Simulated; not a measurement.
# Hg2Fe2O6, r2SCAN: a self-consistent calculation at fixed positions

Program: an electronic-structure code (development build), plane waves with its own PAW datasets. The cell is a known structure type with other elements put in, at an estimated volume. It was generated, and needn't be a real material.

## Input

Lengths are in Å, energies in eV and positions fractional. Keys for the starting density, mixing and convergence are left out.

```yaml
crystal:
  lattice:
    - [3.70936633, 0.0, 0.0]
    - [0.0, 7.41873266, 0.0]
    - [0.0, 0.0, 3.93396408]
  atoms:
    - { symbol: Hg, position: [0.0, 0.0, 0.0] }
    - { symbol: Hg, position: [0.0, 0.5, 0.0] }
    - { symbol: Fe, position: [0.5, 0.25, 0.5368] }
    - { symbol: Fe, position: [0.5, 0.75, 0.5368] }
    - { symbol: O, position: [0.5, 0.25, 0.11] }
    - { symbol: O, position: [0.5, 0.75, 0.11] }
    - { symbol: O, position: [0.5, 0.0, 0.609] }
    - { symbol: O, position: [0.5, 0.5, 0.609] }
    - { symbol: O, position: [0.0, 0.25, 0.609] }
    - { symbol: O, position: [0.0, 0.75, 0.609] }
kpoints:
  mp_grid: { grid: [5, 3, 5], shift: [0.5, 0.0, 0.0] }
magnetization:
  spin_polarized: true
scf:
  occupations: { method: fermi_dirac }
hamiltonian:
  pseudopotentials: { kind: paw }
  xc: r2scan
basis:
  ecutwfc: 500
```

## Result

- Free energy: -40030.7008 eV per cell, -4003.0701 eV per atom (its zero depends on the PAW datasets)
- Energy extrapolated to zero smearing: -40030.6628 eV per cell
- Valence electrons: 108
- k-points at the start of the run: 18
- Spin: collinear
- Total spin moment of the cell: about 7.7 μB

Electrons near each atom are the smooth valence density's integral over a sphere (radii in Å: Hg 1.40, Fe 1.40, O 0.95). The spheres may overlap, only waves up to 11 Å⁻¹ are summed, and the values aren't ionic charges. The spin moments are the program's own, from other spheres that don't overlap.

| Atom | Electrons | Spin moment, μB |
|---|---|---|
| Hg 1 | 18.36 | 0.03 |
| Hg 2 | 18.36 | 0.03 |
| Fe 3 | 17.25 | 2.82 |
| Fe 4 | 17.25 | 2.82 |
| O 5 | 5.71 | 0.21 |
| O 6 | 5.71 | 0.21 |
| O 7 | 5.72 | 0.12 |
| O 8 | 5.72 | 0.12 |
| O 9 | 5.72 | 0.12 |
| O 10 | 5.72 | 0.12 |

Long-wave Fourier components of the smooth valence density, as its integral over the cell times exp(-iG·r), in electrons:

| h k l | d, Å | Re | Im |
|---|---|---|---|
| 0 0 1 | 3.934 | -2.83 | 12.2 |
| 0 2 0 | 3.709 | -5.76 | 0.00 |
| 1 0 0 | 3.709 | -5.76 | 0.00 |
| 0 2 1 | 2.699 | 36.8 | 0.59 |
| 0 2 -1 | 2.699 | 36.8 | -0.59 |
| 1 0 1 | 2.699 | 36.8 | 0.59 |
| 1 0 -1 | 2.699 | 36.8 | -0.59 |
| 1 2 0 | 2.623 | 34.5 | 0.00 |
| 1 -2 0 | 2.623 | 34.5 | 0.00 |
| 1 2 1 | 2.182 | 16.0 | -8.79 |
| 1 2 -1 | 2.182 | 16.0 | 8.79 |
| 1 -2 1 | 2.182 | 16.0 | -8.79 |
| 1 -2 -1 | 2.182 | 16.0 | 8.79 |
| 0 0 2 | 1.967 | 33.5 | -24.7 |

This state isn't known to be the ground state.
